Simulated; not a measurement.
# V2O8Cs4Na2, PBEsol: a self-consistent calculation at fixed positions

Program: an electronic-structure code (development build), plane waves with its own PAW datasets. The cell is a slab in vacuum. It was generated, and needn't be a real material.

## Input

Lengths are in Å, energies in eV and positions fractional. Keys for the starting density, mixing and convergence are left out.

```yaml
crystal:
  lattice:
    - [6.041073, 0.0, 0.0]
    - [-0.901737, -8.388929, 0.0]
    - [0.0, 0.0, 21.8411225]
  atoms:
    - { symbol: V, position: [0.294188, 0.262558, 0.53139521] }
    - { symbol: V, position: [0.707173, 0.770507, 0.39677502] }
    - { symbol: O, position: [0.339581, 0.47712, 0.5305325] }
    - { symbol: O, position: [0.709442, 0.548427, 0.3916043] }
    - { symbol: Cs, position: [0.837965, 0.520494, 0.5330293] }
    - { symbol: Cs, position: [0.209092, 0.504289, 0.38917414] }
    - { symbol: O, position: [0.570686, 0.199199, 0.53704295] }
    - { symbol: O, position: [0.448365, 0.831686, 0.399033] }
    - { symbol: Na, position: [0.90995, 0.031302, 0.53211846] }
    - { symbol: Na, position: [0.125404, 0.976666, 0.39869236] }
    - { symbol: O, position: [0.86711, 0.826543, 0.45721674] }
    - { symbol: O, position: [0.184857, 0.201747, 0.59891265] }
    - { symbol: O, position: [0.175864, 0.17399, 0.46958599] }
    - { symbol: O, position: [0.895691, 0.849283, 0.61082586] }
    - { symbol: Cs, position: [0.379669, 0.819344, 0.53498861] }
    - { symbol: Cs, position: [0.6533, 0.198901, 0.39231212] }
kpoints:
  mp_grid: { grid: [3, 2, 1], shift: [0.0, 0.5, 0.0] }
magnetization:
  spin_polarized: false
scf:
  occupations: { method: cold, width: 0.1306 }
  lower_state_search: "off"
hamiltonian:
  pseudopotentials: { kind: paw }
  xc: pbesol
efield:
  axis: 3
  dipole_correction: true
  amplitude: -0.06
basis:
  ecutwfc: 420
```

## Result

- Free energy: -35556.3116 eV per cell, -2222.2695 eV per atom (its zero depends on the PAW datasets)
- Energy extrapolated to zero smearing: -35556.3026 eV per cell
- Valence electrons: 128
- k-points at the start of the run: 3
- Spin: not polarised

Electrons near each atom are the smooth valence density's integral over a sphere (radii in Å: V 1.40, O 0.95, Cs 1.40, Na 1.40). The spheres may overlap, only waves up to 11 Å⁻¹ are summed, and the values aren't ionic charges.

| Atom | Electrons |
|---|---|
| V 1 | 14.66 |
| V 2 | 13.83 |
| O 3 | 5.59 |
| O 4 | 5.53 |
| Cs 5 | 6.69 |
| Cs 6 | 6.69 |
| O 7 | 5.56 |
| O 8 | 5.66 |
| Na 9 | 8.39 |
| Na 10 | 8.39 |
| O 11 | 5.68 |
| O 12 | 5.60 |
| O 13 | 5.74 |
| O 14 | 5.25 |
| Cs 15 | 6.69 |
| Cs 16 | 6.68 |

Long-wave Fourier components of the smooth valence density, as its integral over the cell times exp(-iG·r), in electrons:

| h k l | d, Å | Re | Im |
|---|---|---|---|
| 0 0 1 | 21.841 | -112 | -16.1 |
| 0 0 2 | 10.921 | 70.7 | 21.5 |
| 0 1 0 | 8.389 | 11.6 | 0.08 |
| 0 1 1 | 7.831 | 0.66 | 3.76 |
| 0 1 -1 | 7.831 | -21.3 | 1.19 |
| 0 0 3 | 7.280 | -23.5 | -12.2 |
| 0 1 2 | 6.653 | -12.0 | -9.72 |
| 0 1 -2 | 6.653 | 25.5 | -7.97 |
| 1 0 0 | 6.006 | 1.12 | -2.38 |
| 1 0 1 | 5.792 | 6.43 | 9.08 |
| 1 0 -1 | 5.792 | -8.30 | -1.30 |
| 0 1 3 | 5.498 | 19.3 | 14.2 |
| 0 1 -3 | 5.498 | -23.0 | 17.4 |
| 0 0 4 | 5.460 | -11.3 | -7.23 |

This state isn't known to be the ground state.
